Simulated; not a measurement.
# F6VCs2Pb, PBE +U: a self-consistent calculation at fixed positions

Program: an electronic-structure code (development build), plane waves with its own PAW datasets. The cell is a crystal's, with a point defect. It was generated, and needn't be a real material.

## Input

Lengths are in Å, energies in eV and positions fractional. Keys for the starting density, mixing and convergence are left out.

```yaml
crystal:
  lattice:
    - [0.310834, 4.694935, 4.789891]
    - [4.95454, 0.15229, 4.948436]
    - [4.955806, 4.854746, 0.151023]
  atoms:
    - { symbol: F, position: [0.968751, 0.005661, 0.001572] }
    - { symbol: F, position: [0.825125, 0.199127, 0.208289] }
    - { symbol: V, position: [0.236534, 0.791581, 0.201003] }
    - { symbol: F, position: [0.209017, 0.827628, 0.788311] }
    - { symbol: F, position: [0.830904, 0.229175, 0.782075] }
    - { symbol: F, position: [0.217969, 0.22114, 0.771323] }
    - { symbol: F, position: [0.790827, 0.783828, 0.239747] }
    - { symbol: Cs, position: [0.239145, 0.25934, 0.24013] }
    - { symbol: Cs, position: [0.753057, 0.742332, 0.733248] }
    - { symbol: Pb, position: [0.474724, 0.504771, 0.548143] }
  symmetry: { detect: false, time_reversal: true }
kpoints:
  mp_grid: { grid: [4, 4, 3], shift: [0.5, 0.5, 0.0] }
magnetization:
  spin_polarized: true
scf:
  occupations: { method: fermi_dirac }
  lower_state_search: "off"
hamiltonian:
  pseudopotentials: { kind: paw }
  xc: pbe
  hubbard:
    projectors: all-electron-ortho-atomic
    sites: [{ species: V, l: d, u_eff: 5.9 }]
total_charge: 1
basis:
  ecutwfc: 420
```

## Result

- Free energy: -31007.2868 eV per cell, -3100.7287 eV per atom (its zero depends on the PAW datasets)
- Energy extrapolated to zero smearing: -31007.2505 eV per cell
- Valence electrons: 86
- k-points at the start of the run: 24
- Spin: collinear
- Total spin moment of the cell: about 2.0 μB

Electrons near each atom are the smooth valence density's integral over a sphere (radii in Å: F 0.96, V 1.40, Cs 1.40, Pb 1.40). The spheres may overlap, only waves up to 11 Å⁻¹ are summed, and the values aren't ionic charges. The spin moments are the program's own, from other spheres that don't overlap.

| Atom | Electrons | Spin moment, μB |
|---|---|---|
| F 1 | 6.48 | -0.69 |
| F 2 | 6.56 | -0.20 |
| V 3 | 11.39 | 2.44 |
| F 4 | 6.56 | -0.20 |
| F 5 | 6.52 | -0.25 |
| F 6 | 6.58 | -0.03 |
| F 7 | 6.57 | -0.14 |
| Cs 8 | 6.65 | 0.01 |
| Cs 9 | 6.65 | 0.02 |
| Pb 10 | 11.71 | 0.07 |

Eigenvalues of the Hubbard occupation matrices (spin up; spin down):

- V 3 3d: 0.02 0.15 0.98 0.99 1.00; 0.01 0.01 0.02 0.02 0.06

Long-wave Fourier components of the smooth valence density, as its integral over the cell times exp(-iG·r), in electrons:

| h k l | d, Å | Re | Im |
|---|---|---|---|
| 1 1 1 | 5.733 | 8.82 | -3.30 |
| 0 0 1 | 5.502 | 4.75 | -0.62 |
| 0 1 0 | 5.493 | 6.18 | 3.43 |
| 1 0 0 | 5.258 | 7.84 | -5.87 |
| 1 1 0 | 4.786 | 22.3 | -4.03 |
| 0 1 1 | 4.784 | 24.4 | -4.48 |
| 1 0 1 | 4.691 | 16.8 | -3.18 |
| 1 2 1 | 3.499 | 17.0 | -0.76 |
| 1 1 2 | 3.466 | 9.89 | -0.79 |
| 0 1 -1 | 3.358 | 8.13 | 2.92 |
| 2 1 1 | 3.342 | 10.5 | 3.74 |
| 1 0 -1 | 3.280 | 13.4 | 1.77 |
| 1 -1 0 | 3.245 | 10.5 | 3.53 |
| 1 2 2 | 2.987 | -1.36 | 1.80 |

This state isn't known to be the ground state.
